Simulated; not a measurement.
# F6TiRb2K, PBE: a self-consistent calculation at fixed positions

Program: an electronic-structure code (development build), plane waves with its own PAW datasets. The cell matches entry 1540114 of the Crystallography Open Database, at 1.022 times its volume per atom.

## Input

Lengths are in Å, energies in eV and positions fractional. Keys for the starting density, mixing and convergence are left out.

```yaml
crystal:
  lattice:
    - [0.0, 4.487057, 4.487057]
    - [4.487057, 0.0, 4.487057]
    - [4.487057, 4.487057, 0.0]
  atoms:
    - { symbol: F, position: [0.7807, 0.2193, 0.2193] }
    - { symbol: F, position: [0.2193, 0.7807, 0.2193] }
    - { symbol: F, position: [0.2193, 0.7807, 0.7807] }
    - { symbol: F, position: [0.7807, 0.2193, 0.7807] }
    - { symbol: F, position: [0.2193, 0.2193, 0.7807] }
    - { symbol: F, position: [0.7807, 0.7807, 0.2193] }
    - { symbol: Ti, position: [0.0, 0.0, 0.0] }
    - { symbol: Rb, position: [0.25, 0.25, 0.25] }
    - { symbol: Rb, position: [0.75, 0.75, 0.75] }
    - { symbol: K, position: [0.5, 0.5, 0.5] }
kpoints:
  mp_grid: { grid: [4, 4, 4], shift: [0.0, 0.0, 0.0] }
magnetization:
  spin_polarized: false
scf:
  occupations: { method: fermi_dirac }
  lower_state_search: "off"
hamiltonian:
  pseudopotentials: { kind: paw }
  xc: pbe
basis:
  ecutwfc: 420
```

## Result

- Free energy: -15435.9906 eV per cell, -1543.5991 eV per atom (its zero depends on the PAW datasets)
- Energy extrapolated to zero smearing: -15435.8572 eV per cell
- Valence electrons: 81
- k-points at the start of the run: 8
- Spin: not polarised

Electrons near each atom are the smooth valence density's integral over a sphere (radii in Å: F 0.96, Ti 1.40, Rb 1.40, K 1.40). The spheres may overlap, only waves up to 11 Å⁻¹ are summed, and the values aren't ionic charges.

| Atom | Electrons |
|---|---|
| F 1 | 6.72 |
| F 2 | 6.72 |
| F 3 | 6.72 |
| F 4 | 6.72 |
| F 5 | 6.72 |
| F 6 | 6.72 |
| Ti 7 | 11.70 |
| Rb 8 | 7.45 |
| Rb 9 | 7.45 |
| K 10 | 7.93 |

Long-wave Fourier components of the smooth valence density, as its integral over the cell times exp(-iG·r), in electrons:

| h k l | d, Å | Re | Im |
|---|---|---|---|
| 0 0 1 | 5.181 | 10.1 | 0.00 |
| 0 1 0 | 5.181 | 10.1 | 0.00 |
| 1 0 0 | 5.181 | 10.1 | 0.00 |
| 1 1 1 | 5.181 | 10.1 | 0.00 |
| 0 1 1 | 4.487 | 17.4 | 0.00 |
| 1 0 1 | 4.487 | 17.4 | 0.00 |
| 1 1 0 | 4.487 | 17.4 | 0.00 |
| 1 2 1 | 3.173 | 12.1 | 0.00 |
| 2 1 1 | 3.173 | 12.1 | 0.00 |
| 0 1 -1 | 3.173 | 12.1 | 0.00 |
| 1 0 -1 | 3.173 | 12.1 | 0.00 |
| 1 1 2 | 3.173 | 12.1 | 0.00 |
| 1 -1 0 | 3.173 | 12.1 | 0.00 |
| 0 1 2 | 2.706 | 0.35 | 0.00 |

This state isn't known to be the ground state.
